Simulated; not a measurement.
# NaRhRb2F6, a composed functional: a self-consistent calculation at fixed positions

Program: an electronic-structure code (development build), plane waves with its own PAW datasets. The cell is disordered. It was generated, and needn't be a real material.

## Input

Lengths are in Å, energies in eV and positions fractional. Keys for the starting density, mixing and convergence are left out.

```yaml
crystal:
  lattice:
    - [5.611255, -0.040314, 0.295239]
    - [-1.313962, 4.989823, 0.097135]
    - [-0.115357, -0.96996, 6.234638]
  atoms:
    - { symbol: Na, position: [0.525571, 0.756336, 0.585027] }
    - { symbol: Rh, position: [0.282898, 0.389484, 0.071691] }
    - { symbol: Rb, position: [0.127824, 0.136285, 0.51899] }
    - { symbol: Rb, position: [0.635892, 0.998571, 0.107612] }
    - { symbol: F, position: [0.08636, 0.7215, 0.753014] }
    - { symbol: F, position: [0.891103, 0.641744, 0.954362] }
    - { symbol: F, position: [0.630259, 0.48421, 0.821245] }
    - { symbol: F, position: [0.953739, 0.348794, 0.883623] }
    - { symbol: F, position: [0.712625, 0.203856, 0.727232] }
    - { symbol: F, position: [0.108287, 0.657498, 0.284594] }
kpoints:
  mp_grid: { grid: [4, 4, 3], shift: [0.0, 0.5, 0.5] }
magnetization:
  spin_polarized: false
scf:
  occupations: { method: methfessel_paxton, width: 0.0912 }
  lower_state_search: "off"
hamiltonian:
  pseudopotentials: { kind: paw }
  xc:
    exchange: { pbe: { weight: 1.0, kappa: 0.875, mu: 0.2259 } }
    correlation: { pbe: { weight: 1.0, beta: 0.0594 } }
basis:
  ecutwfc: 420
```

## Result

- Free energy: -19292.6999 eV per cell, -1929.2700 eV per atom (its zero depends on the PAW datasets)
- Energy extrapolated to zero smearing: -19292.7008 eV per cell
- Valence electrons: 86
- k-points at the start of the run: 24
- Spin: not polarised

Electrons near each atom are the smooth valence density's integral over a sphere (radii in Å: Na 1.40, Rh 1.40, Rb 1.40, F 0.96). The spheres may overlap, only waves up to 11 Å⁻¹ are summed, and the values aren't ionic charges.

| Atom | Electrons |
|---|---|
| Na 1 | 8.22 |
| Rh 2 | 15.87 |
| Rb 3 | 7.50 |
| Rb 4 | 7.50 |
| F 5 | 6.64 |
| F 6 | 6.67 |
| F 7 | 6.68 |
| F 8 | 6.70 |
| F 9 | 6.71 |
| F 10 | 6.64 |

Long-wave Fourier components of the smooth valence density, as its integral over the cell times exp(-iG·r), in electrons:

| h k l | d, Å | Re | Im |
|---|---|---|---|
| 0 0 1 | 6.261 | 17.1 | 13.0 |
| 1 0 0 | 5.426 | 5.70 | -3.43 |
| 0 1 0 | 4.947 | -16.8 | -1.27 |
| 1 -1 0 | 4.241 | -4.03 | 6.79 |
| 0 1 -1 | 4.131 | -17.4 | -5.57 |
| 1 0 1 | 4.105 | -12.7 | 2.60 |
| 1 0 -1 | 4.096 | 19.1 | 0.95 |
| 1 -1 1 | 3.696 | 8.40 | -6.12 |
| 0 1 1 | 3.672 | -15.7 | -12.1 |
| 1 -1 -1 | 3.351 | -6.62 | 3.64 |
| 1 1 0 | 3.260 | -5.62 | 8.27 |
| 0 0 2 | 3.130 | 0.99 | -6.51 |
| 1 1 -1 | 2.989 | -24.0 | 4.36 |
| 1 1 1 | 2.804 | 3.11 | 23.8 |

This state isn't known to be the ground state.
